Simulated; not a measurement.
# Pd2InBe, PBE: a self-consistent calculation at fixed positions

Program: an electronic-structure code (development build), plane waves with its own PAW datasets. The cell is a known structure type with other elements put in, then strained and with its atoms displaced. It was generated, and needn't be a real material.

## Input

Lengths are in Å, energies in eV and positions fractional. Keys for the starting density, mixing and convergence are left out.

```yaml
crystal:
  lattice:
    - [0.003914, 3.092596, 3.059748]
    - [3.100684, -0.010153, 3.073815]
    - [3.091971, 3.09795, -0.001441]
  atoms:
    - { symbol: Pd, position: [0.196833, 0.304174, 0.254148] }
    - { symbol: Pd, position: [0.69982, 0.777904, 0.755511] }
    - { symbol: In, position: [0.969751, 0.939382, 0.034904] }
    - { symbol: Be, position: [0.576673, 0.527541, 0.457395] }
kpoints:
  mp_grid: { grid: [5, 5, 5], shift: [0.5, 0.0, 0.5] }
magnetization:
  spin_polarized: false
scf:
  occupations: { method: fermi_dirac }
  lower_state_search: "off"
hamiltonian:
  pseudopotentials: { kind: paw }
  xc: pbe
basis:
  ecutwfc: 420
```

## Result

- Free energy: -19636.3947 eV per cell, -4909.0987 eV per atom (its zero depends on the PAW datasets)
- Energy extrapolated to zero smearing: -19636.3679 eV per cell
- Valence electrons: 51
- k-points at the start of the run: 63
- Spin: not polarised

Electrons near each atom are the smooth valence density's integral over a sphere (radii in Å: Pd 1.40, In 1.40, Be 1.31). The spheres may overlap, only waves up to 11 Å⁻¹ are summed, and the values aren't ionic charges.

| Atom | Electrons |
|---|---|
| Pd 1 | 17.56 |
| Pd 2 | 17.46 |
| In 3 | 11.98 |
| Be 4 | 1.90 |

Long-wave Fourier components of the smooth valence density, as its integral over the cell times exp(-iG·r), in electrons:

| h k l | d, Å | Re | Im |
|---|---|---|---|
| 0 1 0 | 3.578 | 5.12 | 3.93 |
| 0 0 1 | 3.564 | 7.78 | -2.11 |
| 1 1 1 | 3.562 | 9.20 | 3.36 |
| 1 0 0 | 3.556 | 8.05 | 2.12 |
| 1 0 1 | 3.100 | -14.6 | -7.38 |
| 0 1 1 | 3.094 | -14.6 | 8.15 |
| 1 1 0 | 3.067 | -16.8 | 2.20 |
| 1 -1 0 | 2.192 | 19.3 | 8.14 |
| 1 1 2 | 2.188 | 22.1 | 0.80 |
| 0 1 -1 | 2.186 | 20.7 | -0.81 |
| 1 2 1 | 2.183 | 20.1 | -0.14 |
| 2 1 1 | 2.175 | 20.0 | 8.52 |
| 1 0 -1 | 2.174 | 20.4 | 7.81 |
| 1 -1 1 | 1.871 | 5.03 | -1.00 |

This state isn't known to be the ground state.
